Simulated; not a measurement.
# As7Mn2P2, a composed functional: a self-consistent calculation at fixed positions

Program: an electronic-structure code (development build), plane waves with its own PAW datasets. The cell is a known structure type with other elements put in, at an estimated volume. It was generated, and needn't be a real material.

## Input

Lengths are in Å, energies in eV and positions fractional. Keys for the starting density, mixing and convergence are left out.

```yaml
crystal:
  lattice:
    - [3.985491, 5.157695, 0.0]
    - [3.985491, -5.157695, 0.0]
    - [1.196261, 0.0, -5.325554]
  atoms:
    - { symbol: As, position: [0.0, 0.0, 0.0] }
    - { symbol: As, position: [0.388, 0.078, 0.292] }
    - { symbol: As, position: [0.922, 0.612, 0.708] }
    - { symbol: As, position: [0.612, 0.922, 0.708] }
    - { symbol: As, position: [0.078, 0.388, 0.292] }
    - { symbol: Mn, position: [0.307, 0.693, 0.5] }
    - { symbol: Mn, position: [0.693, 0.307, 0.5] }
    - { symbol: P, position: [0.21, 0.21, 0.108] }
    - { symbol: P, position: [0.79, 0.79, 0.892] }
    - { symbol: As, position: [0.392, 0.392, 0.767] }
    - { symbol: As, position: [0.608, 0.608, 0.233] }
kpoints:
  mp_grid: { grid: [3, 3, 4], shift: [0.0, 0.0, 0.5] }
magnetization:
  spin_polarized: false
scf:
  occupations: { method: fermi_dirac }
  lower_state_search: "off"
hamiltonian:
  pseudopotentials: { kind: paw }
  xc: { exchange: r2scan, correlation: pbesol }
basis:
  ecutwfc: 500
```

## Result

- Free energy: -43415.1395 eV per cell, -3946.8309 eV per atom (its zero depends on the PAW datasets)
- Energy extrapolated to zero smearing: -43414.9942 eV per cell
- Valence electrons: 145
- k-points at the start of the run: 12
- Spin: not polarised

Electrons near each atom are the smooth valence density's integral over a sphere (radii in Å: As 1.40, Mn 1.40, P 1.39). The spheres may overlap, only waves up to 11 Å⁻¹ are summed, and the values aren't ionic charges.

| Atom | Electrons |
|---|---|
| As 1 | 15.14 |
| As 2 | 14.53 |
| As 3 | 14.53 |
| As 4 | 14.53 |
| As 5 | 14.53 |
| Mn 6 | 14.44 |
| Mn 7 | 14.44 |
| P 8 | 6.92 |
| P 9 | 6.92 |
| As 10 | 14.31 |
| As 11 | 14.31 |

Long-wave Fourier components of the smooth valence density, as its integral over the cell times exp(-iG·r), in electrons:

| h k l | d, Å | Re | Im |
|---|---|---|---|
| 0 1 0 | 6.210 | -11.8 | 0.00 |
| 1 0 0 | 6.210 | -11.8 | 0.00 |
| 0 0 1 | 5.326 | -18.6 | 0.00 |
| 1 -1 0 | 5.158 | 6.69 | 0.00 |
| 0 1 1 | 4.445 | 4.53 | 0.00 |
| 1 0 1 | 4.445 | 4.53 | 0.00 |
| 1 1 0 | 3.889 | -9.57 | 0.00 |
| 0 1 -1 | 3.733 | 31.4 | 0.00 |
| 1 0 -1 | 3.733 | 31.4 | 0.00 |
| 1 -1 1 | 3.705 | 39.4 | 0.00 |
| 1 -1 -1 | 3.705 | 39.4 | 0.00 |
| 1 1 1 | 3.531 | -35.0 | 0.00 |
| 1 -2 0 | 3.145 | 9.77 | 0.00 |
| 2 -1 0 | 3.145 | 9.77 | 0.00 |

This state isn't known to be the ground state.
